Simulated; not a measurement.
# HoRh2Ge2, PBE: a self-consistent calculation at fixed positions

Program: an electronic-structure code (development build), plane waves with its own PAW datasets. The cell is a known structure type with other elements put in, then strained and with its atoms displaced. It was generated, and needn't be a real material.

## Input

Lengths are in Å, energies in eV and positions fractional. Keys for the starting density, mixing and convergence are left out.

```yaml
crystal:
  lattice:
    - [0.016558, 4.095338, 0.004421]
    - [4.071931, 0.016558, -0.081122]
    - [2.145362, 2.050437, -5.168883]
  atoms:
    - { symbol: Ho, position: [0.929413, 0.013355, 0.011086], spin: 4.0 }
    - { symbol: Rh, position: [0.713952, 0.220994, 0.529452], spin: 1.0 }
    - { symbol: Rh, position: [0.301295, 0.73753, 0.516225], spin: 1.0 }
    - { symbol: Ge, position: [0.418955, 0.42452, 0.238513] }
    - { symbol: Ge, position: [0.675058, 0.555593, 0.757662] }
kpoints:
  mp_grid: { grid: [5, 5, 4], shift: [0.5, 0.0, 0.5] }
magnetization:
  spin_polarized: true
scf:
  occupations: { method: fermi_dirac }
hamiltonian:
  pseudopotentials: { kind: paw }
  xc: pbe
basis:
  ecutwfc: 420
```

## Result

- Free energy: -32717.6518 eV per cell, -6543.5304 eV per atom (its zero depends on the PAW datasets)
- Energy extrapolated to zero smearing: -32717.5740 eV per cell
- Valence electrons: 83
- k-points at the start of the run: 50
- Spin: collinear
- Total spin moment of the cell: about 3.6 μB

Electrons near each atom are the smooth valence density's integral over a sphere (radii in Å: Ho 1.40, Rh 1.40, Ge 1.40). The spheres may overlap, only waves up to 11 Å⁻¹ are summed, and the values aren't ionic charges. The spin moments are the program's own, from other spheres that don't overlap.

| Atom | Electrons | Spin moment, μB |
|---|---|---|
| Ho 1 | 18.98 | 3.56 |
| Rh 2 | 16.60 | 0.00 |
| Rh 3 | 16.55 | 0.01 |
| Ge 4 | 13.42 | 0.00 |
| Ge 5 | 13.74 | 0.00 |

Long-wave Fourier components of the smooth valence density, as its integral over the cell times exp(-iG·r), in electrons:

| h k l | d, Å | Re | Im |
|---|---|---|---|
| 0 0 1 | 5.128 | -9.49 | 2.92 |
| 0 1 1 | 3.835 | 5.29 | -3.14 |
| 1 0 0 | 3.806 | -7.30 | 11.5 |
| 1 0 1 | 3.800 | 4.29 | 9.25 |
| 0 1 0 | 3.732 | -3.14 | -2.39 |
| 1 1 1 | 2.898 | 10.4 | 1.02 |
| 1 -1 0 | 2.875 | 7.75 | 4.06 |
| 0 1 2 | 2.670 | 26.9 | -1.32 |
| 1 0 -1 | 2.627 | 28.0 | 2.94 |
| 1 0 2 | 2.621 | 18.5 | 2.00 |
| 0 1 -1 | 2.568 | 16.3 | -0.33 |
| 0 0 2 | 2.564 | 11.9 | -7.26 |
| 1 1 2 | 2.552 | 25.1 | -0.14 |
| 1 -1 -1 | 2.540 | 22.1 | 8.15 |

This state isn't known to be the ground state. An open f shell has many self-consistent states, and a run often ends in a higher one.
